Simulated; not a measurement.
# Ag2Sm2Rb2S6, LDA: a self-consistent calculation at fixed positions

Program: an electronic-structure code (development build), plane waves with its own PAW datasets. The cell is a known structure type with other elements put in, at an estimated volume. It was generated, and needn't be a real material.

## Input

Lengths are in Å, energies in eV and positions fractional. Keys for the starting density, mixing and convergence are left out.

```yaml
crystal:
  lattice:
    - [4.119777, 0.0, 0.0]
    - [2.059888, -7.303649, 0.0]
    - [0.0, 0.0, -10.561703]
  atoms:
    - { symbol: Ag, position: [0.45505, 0.0899, 0.25] }
    - { symbol: Ag, position: [0.54495, 0.9101, 0.75] }
    - { symbol: Sm, position: [0.0, 0.0, 0.5] }
    - { symbol: Sm, position: [0.0, 0.0, 0.0] }
    - { symbol: Rb, position: [0.74088, 0.51824, 0.25] }
    - { symbol: Rb, position: [0.25912, 0.48176, 0.75] }
    - { symbol: S, position: [0.0605, 0.879, 0.25] }
    - { symbol: S, position: [0.9395, 0.121, 0.75] }
    - { symbol: S, position: [0.3762, 0.2476, 0.4609] }
    - { symbol: S, position: [0.6238, 0.7524, 0.9609] }
    - { symbol: S, position: [0.6238, 0.7524, 0.5391] }
    - { symbol: S, position: [0.3762, 0.2476, 0.0391] }
kpoints:
  mp_grid: { grid: [5, 3, 2], shift: [0.0, 0.0, 0.0] }
magnetization:
  spin_polarized: false
scf:
  occupations: { method: fermi_dirac, width: 0.0462 }
  lower_state_search: "off"
hamiltonian:
  pseudopotentials: { kind: paw }
  xc: lda
basis:
  ecutwfc: 420
```

## Result

- Free energy: -42577.7083 eV per cell, -3548.1424 eV per atom (its zero depends on the PAW datasets)
- Energy extrapolated to zero smearing: -42577.4400 eV per cell
- Valence electrons: 124
- k-points at the start of the run: 16
- Spin: not polarised

Electrons near each atom are the smooth valence density's integral over a sphere (radii in Å: Ag 1.40, Sm 1.40, Rb 1.40, S 1.32). The spheres may overlap, only waves up to 11 Å⁻¹ are summed, and the values aren't ionic charges.

| Atom | Electrons |
|---|---|
| Ag 1 | 18.13 |
| Ag 2 | 18.13 |
| Sm 3 | 13.70 |
| Sm 4 | 13.70 |
| Rb 5 | 7.44 |
| Rb 6 | 7.44 |
| S 7 | 5.28 |
| S 8 | 5.28 |
| S 9 | 5.24 |
| S 10 | 5.24 |
| S 11 | 5.24 |
| S 12 | 5.24 |

Long-wave Fourier components of the smooth valence density, as its integral over the cell times exp(-iG·r), in electrons:

| h k l | d, Å | Re | Im |
|---|---|---|---|
| 0 1 0 | 7.304 | 50.5 | 0.00 |
| 0 1 1 | 6.007 | -14.5 | 0.00 |
| 0 1 -1 | 6.007 | 14.5 | 0.00 |
| 0 0 2 | 5.281 | -13.7 | 0.00 |
| 0 1 2 | 4.279 | 2.77 | 0.00 |
| 0 1 -2 | 4.279 | 2.77 | 0.00 |
| 1 0 0 | 3.965 | -11.3 | 0.00 |
| 1 1 0 | 3.965 | -11.3 | 0.00 |
| 1 0 1 | 3.712 | -2.58 | 0.00 |
| 1 0 -1 | 3.712 | 2.58 | 0.00 |
| 1 1 1 | 3.712 | 2.58 | 0.00 |
| 1 1 -1 | 3.712 | -2.58 | 0.00 |
| 0 2 0 | 3.652 | 29.0 | 0.00 |
| 0 2 1 | 3.451 | -20.7 | 0.00 |

This state isn't known to be the ground state.
